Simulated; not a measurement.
# N4H16F4, PBEsol: a self-consistent calculation at fixed positions

Program: an electronic-structure code (development build), plane waves with its own PAW datasets. The cell is a slab in vacuum. It was generated, and needn't be a real material.

## Input

Lengths are in Å, energies in eV and positions fractional. Keys for the starting density, mixing and convergence are left out.

```yaml
crystal:
  lattice:
    - [4.458849, 0.0, 0.0]
    - [-0.023551, 7.214038, 0.0]
    - [0.0, 0.0, 23.85042099]
  atoms:
    - { symbol: "N", position: [0.611382, 0.37204, 0.35966174] }
    - { symbol: "N", position: [0.090013, 0.360764, 0.52014775] }
    - { symbol: "N", position: [0.067878, 0.884199, 0.41616597] }
    - { symbol: "N", position: [0.618862, 0.870518, 0.5755525] }
    - { symbol: H, position: [0.571096, 0.243455, 0.36503339] }
    - { symbol: H, position: [0.102433, 0.225344, 0.52015148] }
    - { symbol: H, position: [0.104429, 0.73723, 0.41216032] }
    - { symbol: H, position: [0.590997, 0.73297, 0.57503216] }
    - { symbol: H, position: [0.420443, 0.423165, 0.38583287] }
    - { symbol: H, position: [0.90818, 0.421525, 0.54575834] }
    - { symbol: H, position: [0.107349, 0.917275, 0.45509698] }
    - { symbol: H, position: [0.58745, 0.924835, 0.61477978] }
    - { symbol: H, position: [0.777859, 0.414865, 0.38218825] }
    - { symbol: H, position: [0.290708, 0.408319, 0.54417722] }
    - { symbol: H, position: [0.293156, 0.921322, 0.39215735] }
    - { symbol: H, position: [0.782283, 0.921759, 0.55689765] }
    - { symbol: H, position: [0.091734, 0.416913, 0.48250457] }
    - { symbol: H, position: [0.598863, 0.432024, 0.64361216] }
    - { symbol: H, position: [0.906601, 0.929669, 0.39473672] }
    - { symbol: H, position: [0.42791, 0.910935, 0.55501728] }
    - { symbol: F, position: [0.610152, 0.003455, 0.35638784] }
    - { symbol: F, position: [0.096712, 0.99757, 0.52092492] }
    - { symbol: F, position: [0.114934, 0.49254, 0.41618161] }
    - { symbol: F, position: [0.583406, 0.506958, 0.57958197] }
kpoints:
  mp_grid: { grid: [4, 3, 1], shift: [0.0, 0.0, 0.0] }
magnetization:
  spin_polarized: false
scf:
  occupations: { method: fermi_dirac }
  lower_state_search: "off"
hamiltonian:
  pseudopotentials: { kind: paw }
  xc: pbesol
efield:
  axis: 3
  dipole_correction: true
basis:
  ecutwfc: 420
```

## Result

- Free energy: -4968.3926 eV per cell, -207.0164 eV per atom (its zero depends on the PAW datasets)
- Energy extrapolated to zero smearing: -4968.2548 eV per cell
- Valence electrons: 64
- k-points at the start of the run: 7
- Spin: not polarised

Electrons near each atom are the smooth valence density's integral over a sphere (radii in Å: N 1.02, H 0.66, F 0.96). The spheres may overlap, only waves up to 11 Å⁻¹ are summed, and the values aren't ionic charges.

| Atom | Electrons |
|---|---|
| N 1 | 5.36 |
| N 2 | 5.63 |
| N 3 | 5.65 |
| N 4 | 5.79 |
| H 5 | 1.08 |
| H 6 | 1.03 |
| H 7 | 0.84 |
| H 8 | 0.98 |
| H 9 | 0.80 |
| H 10 | 0.79 |
| H 11 | 1.04 |
| H 12 | 0.93 |
| H 13 | 1.05 |
| H 14 | 0.79 |
| H 15 | 0.68 |
| H 16 | 1.12 |
| H 17 | 1.01 |
| H 18 | 0.43 |
| H 19 | 1.09 |
| H 20 | 0.93 |
| F 21 | 6.59 |
| F 22 | 6.69 |
| F 23 | 6.66 |
| F 24 | 6.62 |

Long-wave Fourier components of the smooth valence density, as its integral over the cell times exp(-iG·r), in electrons:

| h k l | d, Å | Re | Im |
|---|---|---|---|
| 0 0 1 | 23.850 | -53.6 | -9.28 |
| 0 0 2 | 11.925 | 28.2 | 10.3 |
| 0 0 3 | 7.950 | -1.85 | -1.10 |
| 0 1 0 | 7.214 | 0.37 | -0.71 |
| 0 1 1 | 6.905 | -3.06 | -2.66 |
| 0 1 -1 | 6.905 | 3.00 | 2.66 |
| 0 1 2 | 6.173 | 3.32 | 3.85 |
| 0 1 -2 | 6.173 | -4.03 | -1.72 |
| 0 0 4 | 5.963 | -13.7 | -12.5 |
| 0 1 3 | 5.342 | -1.88 | -0.40 |
| 0 1 -3 | 5.342 | 0.87 | -0.37 |
| 0 0 5 | 4.770 | 15.4 | 21.6 |
| 0 1 4 | 4.596 | 1.02 | -6.64 |
| 0 1 -4 | 4.596 | 5.49 | 0.52 |

This state isn't known to be the ground state.
